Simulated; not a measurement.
# Si2Rh2Lu, a composed functional: a self-consistent calculation at fixed positions

Program: an electronic-structure code (development build), plane waves with its own PAW datasets. The cell is a known structure type with other elements put in, at an estimated volume. It was generated, and needn't be a real material.

## Input

Lengths are in Å, energies in eV and positions fractional. Keys for the starting density, mixing and convergence are left out.

```yaml
crystal:
  lattice:
    - [0.0, 4.01781512, 0.0]
    - [4.01781512, 0.0, 0.0]
    - [2.00890806, 2.00890806, -4.88465522]
  atoms:
    - { symbol: Si, position: [0.375, 0.375, 0.25] }
    - { symbol: Si, position: [0.625, 0.625, 0.75] }
    - { symbol: Rh, position: [0.75, 0.25, 0.5], spin: 1.0 }
    - { symbol: Rh, position: [0.25, 0.75, 0.5], spin: 1.0 }
    - { symbol: Lu, position: [0.0, 0.0, 0.0] }
kpoints:
  mp_grid: { grid: [3, 3, 2], shift: [0, 0, 0] }
magnetization:
  spin_polarized: true
scf:
  occupations: { method: fermi_dirac, width: 0.0644 }
hamiltonian:
  pseudopotentials: { kind: paw }
  xc: { exchange: pbesol, correlation: pbesol, exx: { coeff: 0.086 } }
basis:
  ecutwfc: 420
```

## Result

The hybrid ran on the mesh above. Its free energy and density were then corrected to a 5×5×4 mesh, by adding the change that a PBEsol run showed between the two meshes.

- Free energy: -28565.2359 eV per cell, -5713.0472 eV per atom (its zero depends on the PAW datasets)
- Valence electrons: 67
- k-points at the start of the run: 8
- Spin: collinear, with every site's spin moment under 0.01 μB

Electrons near each atom are the smooth valence density's integral over a sphere (radii in Å: Si 1.40, Rh 1.40, Lu 1.40). The spheres may overlap, only waves up to 11 Å⁻¹ are summed, and the values aren't ionic charges.

| Atom | Electrons |
|---|---|
| Si 1 | 4.03 |
| Si 2 | 4.03 |
| Rh 3 | 16.71 |
| Rh 4 | 16.71 |
| Lu 5 | 22.82 |

Long-wave Fourier components of the smooth valence density, as its integral over the cell times exp(-iG·r), in electrons:

| h k l | d, Å | Re | Im |
|---|---|---|---|
| 0 0 1 | 4.885 | -7.13 | 0.00 |
| 0 1 0 | 3.716 | 16.7 | 0.00 |
| 0 1 1 | 3.716 | 16.7 | 0.00 |
| 1 0 0 | 3.716 | 16.7 | 0.00 |
| 1 0 1 | 3.716 | 16.7 | 0.00 |
| 1 1 1 | 2.841 | -2.06 | 0.00 |
| 1 -1 0 | 2.841 | -2.08 | 0.00 |
| 0 1 2 | 2.530 | 16.2 | 0.00 |
| 1 0 2 | 2.530 | 16.2 | 0.00 |
| 0 1 -1 | 2.530 | 16.1 | 0.00 |
| 1 0 -1 | 2.530 | 16.1 | 0.00 |
| 1 1 2 | 2.456 | 32.5 | 0.00 |
| 1 -1 1 | 2.456 | 32.5 | 0.00 |
| 1 -1 -1 | 2.456 | 32.5 | 0.00 |

This state isn't known to be the ground state.
